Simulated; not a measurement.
# K2Se2Cu2, BLYP: a self-consistent calculation at fixed positions

Program: an electronic-structure code (development build), plane waves with its own PAW datasets. The cell is a known structure type with other elements put in, at an estimated volume. It was generated, and needn't be a real material.

## Input

Lengths are in Å, energies in eV and positions fractional. Keys for the starting density, mixing and convergence are left out.

```yaml
crystal:
  lattice:
    - [3.18348337, 3.97405953, 0.0]
    - [3.18348337, -3.97405953, 0.0]
    - [0.0, 0.0, -6.54124288]
  atoms:
    - { symbol: K, position: [0.3655, 0.6345, 0.75] }
    - { symbol: K, position: [0.6345, 0.3655, 0.25] }
    - { symbol: Se, position: [0.7847, 0.2153, 0.75] }
    - { symbol: Se, position: [0.2153, 0.7847, 0.25] }
    - { symbol: Cu, position: [0.0, 0.0, 0.0] }
    - { symbol: Cu, position: [0.0, 0.0, 0.5] }
kpoints:
  mp_grid: { grid: [4, 4, 3], shift: [0.0, 0.0, 0.0] }
magnetization:
  spin_polarized: false
scf:
  occupations: { method: cold, width: 0.0568 }
  lower_state_search: "off"
hamiltonian:
  pseudopotentials: { kind: paw }
  xc: blyp
basis:
  ecutwfc: 420
```

## Result

- Free energy: -27320.2763 eV per cell, -4553.3794 eV per atom (its zero depends on the PAW datasets)
- Energy extrapolated to zero smearing: -27320.2763 eV per cell
- Valence electrons: 88
- k-points at the start of the run: 14
- Spin: not polarised

Electrons near each atom are the smooth valence density's integral over a sphere (radii in Å: K 1.40, Se 1.40, Cu 1.40). The spheres may overlap, only waves up to 11 Å⁻¹ are summed, and the values aren't ionic charges.

| Atom | Electrons |
|---|---|
| K 1 | 7.85 |
| K 2 | 7.85 |
| Se 3 | 15.06 |
| Se 4 | 15.06 |
| Cu 5 | 18.39 |
| Cu 6 | 18.39 |

Long-wave Fourier components of the smooth valence density, as the integral over the cell of the density times exp(-iG·r), in electrons:

| h k l | d, Å | Re | Im |
|---|---|---|---|
| 0 1 0 | 4.969 | 30.9 | 0.00 |
| 1 0 0 | 4.969 | 30.9 | 0.00 |
| 1 -1 0 | 3.974 | 7.56 | 0.00 |
| 0 1 1 | 3.957 | 15.6 | 0.00 |
| 0 1 -1 | 3.957 | -15.6 | 0.00 |
| 1 0 1 | 3.957 | -15.6 | 0.00 |
| 1 0 -1 | 3.957 | 15.6 | 0.00 |
| 1 -1 1 | 3.396 | -21.1 | 0.00 |
| 1 -1 -1 | 3.396 | 21.1 | 0.00 |
| 0 0 2 | 3.271 | -3.82 | 0.00 |
| 1 1 0 | 3.183 | 62.9 | 0.00 |
| 0 1 2 | 2.732 | 29.7 | 0.00 |
| 0 1 -2 | 2.732 | 29.7 | 0.00 |
| 1 0 2 | 2.732 | 29.7 | 0.00 |

This state isn't known to be the ground state.
